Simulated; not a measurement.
# Pb2Cs2Se4Br2, r2SCAN: a self-consistent calculation at fixed positions

Program: an electronic-structure code (development build), plane waves with its own PAW datasets. The cell is a known structure type with other elements put in, then strained and with its atoms displaced. It was generated, and needn't be a real material.

## Input

Lengths are in Å, energies in eV and positions fractional. Keys for the starting density, mixing and convergence are left out.

```yaml
crystal:
  lattice:
    - [5.284103, 0.076739, -0.086663]
    - [0.207107, 14.202065, -0.133131]
    - [-0.270033, -0.047594, 4.813513]
  atoms:
    - { symbol: Pb, position: [0.000623, 0.003053, 0.503521] }
    - { symbol: Pb, position: [0.000909, 0.490869, 0.481602] }
    - { symbol: Cs, position: [0.357659, 0.24679, 0.462635] }
    - { symbol: Cs, position: [0.673855, 0.746038, 0.541715] }
    - { symbol: Se, position: [0.971385, 0.137619, 0.987766] }
    - { symbol: Se, position: [0.993263, 0.636727, 0.957922] }
    - { symbol: Se, position: [0.008367, 0.848612, 0.982991] }
    - { symbol: Se, position: [0.984278, 0.352251, 0.007373] }
    - { symbol: Br, position: [0.510143, 0.992259, 0.518812] }
    - { symbol: Br, position: [0.500504, 0.497016, 0.48677] }
kpoints:
  mp_grid: { grid: [4, 2, 4], shift: [0.5, 0.5, 0.0] }
magnetization:
  spin_polarized: false
scf:
  occupations: { method: cold, width: 0.0232 }
  lower_state_search: "off"
hamiltonian:
  pseudopotentials: { kind: paw }
  xc: r2scan
basis:
  ecutwfc: 500
```

## Result

- Free energy: -62716.6268 eV per cell, -6271.6627 eV per atom (its zero depends on the PAW datasets)
- Energy extrapolated to zero smearing: -62716.6267 eV per cell
- Valence electrons: 124
- k-points at the start of the run: 16
- Spin: not polarised

Electrons near each atom are the smooth valence density's integral over a sphere (radii in Å: Pb 1.40, Cs 1.40, Se 1.40, Br 1.40). The spheres may overlap, only waves up to 11 Å⁻¹ are summed, and the values aren't ionic charges.

| Atom | Electrons |
|---|---|
| Pb 1 | 11.91 |
| Pb 2 | 11.91 |
| Cs 3 | 6.71 |
| Cs 4 | 6.75 |
| Se 5 | 14.80 |
| Se 6 | 14.82 |
| Se 7 | 14.79 |
| Se 8 | 14.81 |
| Br 9 | 6.21 |
| Br 10 | 6.20 |

Long-wave Fourier components of the smooth valence density, as its integral over the cell times exp(-iG·r), in electrons:

| h k l | d, Å | Re | Im |
|---|---|---|---|
| 0 1 0 | 14.196 | -0.38 | -0.65 |
| 0 2 0 | 7.098 | 8.37 | 0.05 |
| 1 0 0 | 5.269 | 59.9 | 4.61 |
| 1 1 0 | 4.986 | -6.98 | 0.39 |
| 1 -1 0 | 4.896 | 6.07 | -0.20 |
| 0 0 1 | 4.808 | 12.4 | 4.76 |
| 0 3 0 | 4.732 | -0.27 | -2.65 |
| 0 1 -1 | 4.579 | 6.14 | -1.49 |
| 0 1 1 | 4.529 | -6.31 | 2.25 |
| 1 2 0 | 4.288 | 6.30 | -1.36 |
| 1 -2 0 | 4.176 | 1.62 | -0.52 |
| 0 2 -1 | 4.014 | -33.4 | 0.37 |
| 0 2 1 | 3.948 | -25.8 | -3.15 |
| 1 0 -1 | 3.686 | 44.4 | -1.37 |

This state isn't known to be the ground state.
